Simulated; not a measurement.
# Ag2InLa, LDA: a self-consistent calculation at fixed positions

Program: an electronic-structure code (development build), plane waves with its own PAW datasets. The cell is disordered. It was generated, and needn't be a real material.

## Input

Lengths are in Å, energies in eV and positions fractional. Keys for the starting density, mixing and convergence are left out.

```yaml
crystal:
  lattice:
    - [4.714572, 0.468027, 0.285387]
    - [-0.108164, 3.963134, -0.841751]
    - [-0.248272, 0.802041, 5.009792]
  atoms:
    - { symbol: Ag, position: [0.050229, 0.850452, 0.788715] }
    - { symbol: Ag, position: [0.217304, 0.310562, 0.15478] }
    - { symbol: In, position: [0.868681, 0.842166, 0.290746] }
    - { symbol: La, position: [0.574367, 0.383193, 0.652776] }
kpoints:
  mp_grid: { grid: [4, 5, 4], shift: [0.5, 0.0, 0.5] }
magnetization:
  spin_polarized: false
scf:
  occupations: { method: fermi_dirac }
  lower_state_search: "off"
hamiltonian:
  pseudopotentials: { kind: paw }
  xc: lda
basis:
  ecutwfc: 420
```

## Result

- Free energy: -26449.5351 eV per cell, -6612.3838 eV per atom (its zero depends on the PAW datasets)
- Energy extrapolated to zero smearing: -26449.4973 eV per cell
- Valence electrons: 62
- k-points at the start of the run: 40
- Spin: not polarised

Electrons near each atom are the smooth valence density's integral over a sphere (radii in Å: Ag 1.40, In 1.40, La 1.40). The spheres may overlap, only waves up to 11 Å⁻¹ are summed, and the values aren't ionic charges.

| Atom | Electrons |
|---|---|
| Ag 1 | 18.22 |
| Ag 2 | 18.15 |
| In 3 | 11.69 |
| La 4 | 8.24 |

Long-wave Fourier components of the smooth valence density, as the integral over the cell of the density times exp(-iG·r), in electrons:

| h k l | d, Å | Re | Im |
|---|---|---|---|
| 0 0 1 | 5.071 | 6.19 | -1.81 |
| 1 0 0 | 4.737 | 19.1 | -9.91 |
| 0 1 0 | 4.041 | 4.00 | 2.06 |
| 1 0 1 | 3.513 | 3.03 | -10.4 |
| 1 0 -1 | 3.412 | 8.54 | -12.8 |
| 0 1 -1 | 3.242 | 11.5 | -9.05 |
| 1 1 0 | 3.168 | -0.08 | 18.7 |
| 0 1 1 | 3.085 | -11.6 | 0.41 |
| 1 -1 0 | 2.989 | 23.2 | -9.85 |
| 1 1 -1 | 2.711 | -6.29 | -22.2 |
| 1 1 1 | 2.663 | -4.69 | 23.0 |
| 1 -1 1 | 2.640 | 20.8 | -6.88 |
| 0 0 2 | 2.536 | -20.1 | -4.66 |
| 1 -1 -1 | 2.514 | -12.4 | 12.0 |

This state isn't known to be the ground state.
